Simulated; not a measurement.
# As2CaZn2, PBE: a self-consistent calculation at fixed positions

Program: an electronic-structure code (development build), plane waves with its own PAW datasets. The cell matches entry 7221219 of the Crystallography Open Database, at 0.976 times its volume per atom.

## Input

Lengths are in Å, energies in eV and positions fractional. Keys for the starting density, mixing and convergence are left out.

```yaml
crystal:
  lattice:
    - [4.128813, 0.0, 0.0]
    - [-2.064407, 3.575659, 0.0]
    - [0.0, 0.0, 6.954104]
  atoms:
    - { symbol: As, position: [0.3333, 0.6667, 0.2583] }
    - { symbol: As, position: [0.6667, 0.3333, 0.7417] }
    - { symbol: Ca, position: [0.0, 0.0, 0.0] }
    - { symbol: Zn, position: [0.3333, 0.6667, 0.6303] }
    - { symbol: Zn, position: [0.6667, 0.3333, 0.3697] }
kpoints:
  mp_grid: { grid: [5, 5, 3], shift: [0.0, 0.0, 0.5] }
magnetization:
  spin_polarized: false
scf:
  occupations: { method: fermi_dirac }
  lower_state_search: "off"
hamiltonian:
  pseudopotentials: { kind: paw }
  xc: pbe
basis:
  ecutwfc: 420
```

## Result

- Free energy: -18170.4222 eV per cell, -3634.0844 eV per atom (its zero depends on the PAW datasets)
- Energy extrapolated to zero smearing: -18170.4207 eV per cell
- Valence electrons: 64
- k-points at the start of the run: 24
- Spin: not polarised

Electrons near each atom are the smooth valence density's integral over a sphere (radii in Å: As 1.40, Ca 1.40, Zn 1.40). The spheres may overlap, only waves up to 11 Å⁻¹ are summed, and the values aren't ionic charges.

| Atom | Electrons |
|---|---|
| As 1 | 14.32 |
| As 2 | 14.32 |
| Ca 3 | 8.49 |
| Zn 4 | 11.33 |
| Zn 5 | 11.33 |

Long-wave Fourier components of the smooth valence density, as its integral over the cell times exp(-iG·r), in electrons:

| h k l | d, Å | Re | Im |
|---|---|---|---|
| 0 0 1 | 6.954 | -7.88 | 0.00 |
| 0 1 0 | 3.576 | -14.0 | 0.00 |
| 1 0 0 | 3.576 | -14.0 | 0.00 |
| 1 -1 0 | 3.576 | -14.0 | 0.00 |
| 0 0 2 | 3.477 | -17.0 | 0.00 |
| 0 1 1 | 3.180 | 19.5 | 0.00 |
| 0 1 -1 | 3.180 | 5.13 | 0.00 |
| 1 0 1 | 3.180 | 5.13 | 0.00 |
| 1 0 -1 | 3.180 | 19.5 | 0.00 |
| 1 -1 1 | 3.180 | 19.5 | 0.00 |
| 1 -1 -1 | 3.180 | 5.14 | 0.00 |
| 0 1 2 | 2.493 | 25.4 | 0.00 |
| 0 1 -2 | 2.493 | 2.52 | 0.00 |
| 1 0 2 | 2.493 | 2.52 | 0.00 |

This state isn't known to be the ground state.
